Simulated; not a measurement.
# Mn4Ga2O8, PBE +U: a self-consistent calculation at fixed positions

Program: an electronic-structure code (development build), plane waves with its own PAW datasets. The cell is a known structure type with other elements put in, at an estimated volume. It was generated, and needn't be a real material.

## Input

Lengths are in Å, energies in eV and positions fractional. Keys for the starting density, mixing and convergence are left out.

```yaml
crystal:
  lattice:
    - [0.0, 4.21834592, 4.21834592]
    - [4.21834592, 0.0, 4.21834592]
    - [4.21834592, 4.21834592, 0.0]
  atoms:
    - { symbol: Mn, position: [0.625, 0.625, 0.625], spin: 4.5 }
    - { symbol: Mn, position: [0.125, 0.625, 0.625], spin: -4.5 }
    - { symbol: Mn, position: [0.625, 0.625, 0.125], spin: 4.5 }
    - { symbol: Mn, position: [0.625, 0.125, 0.625], spin: -4.5 }
    - { symbol: Ga, position: [0.0, 0.0, 0.0], spin: 0.0 }
    - { symbol: Ga, position: [0.25, 0.25, 0.25], spin: 0.0 }
    - { symbol: O, position: [0.3689, 0.3689, 0.3689], spin: 0.0 }
    - { symbol: O, position: [0.3567, 0.8811, 0.8811], spin: 0.0 }
    - { symbol: O, position: [0.3689, 0.3689, 0.8933], spin: 0.0 }
    - { symbol: O, position: [0.8811, 0.3567, 0.8811], spin: 0.0 }
    - { symbol: O, position: [0.8933, 0.3689, 0.3689], spin: 0.0 }
    - { symbol: O, position: [0.8811, 0.8811, 0.8811], spin: 0.0 }
    - { symbol: O, position: [0.3689, 0.8933, 0.3689], spin: 0.0 }
    - { symbol: O, position: [0.8811, 0.8811, 0.3567], spin: 0.0 }
kpoints:
  mp_grid: { grid: [4, 4, 4], shift: [0.0, 0.0, 0.0] }
magnetization:
  spin_polarized: true
scf:
  occupations: { method: fermi_dirac, width: 0.0241 }
hamiltonian:
  pseudopotentials: { kind: paw }
  xc: pbe
  hubbard:
    projectors: all-electron-ortho-atomic
    sites: [{ species: Mn, l: d, u_eff: 3.52 }]
basis:
  ecutwfc: 420
```

## Result

- Free energy: -27696.3664 eV per cell, -1978.3119 eV per atom (its zero depends on the PAW datasets)
- Energy extrapolated to zero smearing: -27696.3557 eV per cell
- Valence electrons: 134
- k-points at the start of the run: 18
- Spin: collinear
- Total spin moment of the cell: about 0.0 μB

Electrons near each atom are the smooth valence density's integral over a sphere (radii in Å: Mn 1.40, Ga 1.40, O 0.95). The spheres may overlap, only waves up to 11 Å⁻¹ are summed, and the values aren't ionic charges. The spin moments are the program's own, from other spheres that don't overlap.

| Atom | Electrons | Spin moment, μB |
|---|---|---|
| Mn 1 | 14.21 | 4.00 |
| Mn 2 | 14.21 | -4.00 |
| Mn 3 | 14.21 | 4.00 |
| Mn 4 | 14.21 | -4.00 |
| Ga 5 | 14.48 | 0.00 |
| Ga 6 | 14.48 | 0.00 |
| O 7 | 5.76 | 0.02 |
| O 8 | 5.76 | -0.02 |
| O 9 | 5.76 | 0.02 |
| O 10 | 5.76 | -0.02 |
| O 11 | 5.76 | -0.02 |
| O 12 | 5.76 | 0.02 |
| O 13 | 5.76 | -0.02 |
| O 14 | 5.76 | 0.02 |

Long-wave Fourier components of the smooth valence density, as its integral over the cell times exp(-iG·r), in electrons:

| h k l | d, Å | Re | Im |
|---|---|---|---|
| 0 0 1 | 4.871 | -5.15 | 5.15 |
| 0 1 0 | 4.871 | -5.15 | 5.15 |
| 1 0 0 | 4.871 | -5.15 | 5.15 |
| 1 1 1 | 4.871 | -5.15 | -5.15 |
| 0 1 -1 | 2.983 | 18.0 | 0.00 |
| 1 0 -1 | 2.983 | 18.0 | 0.00 |
| 1 1 2 | 2.983 | 18.0 | 0.00 |
| 1 -1 0 | 2.983 | 18.0 | 0.00 |
| 1 2 1 | 2.983 | 18.0 | 0.00 |
| 2 1 1 | 2.983 | 18.0 | 0.00 |
| 0 1 2 | 2.544 | 21.8 | 21.8 |
| 0 2 1 | 2.544 | 21.8 | 21.8 |
| 1 0 2 | 2.544 | 21.8 | 21.8 |
| 1 1 -1 | 2.544 | 21.8 | -21.8 |

This state isn't known to be the ground state.
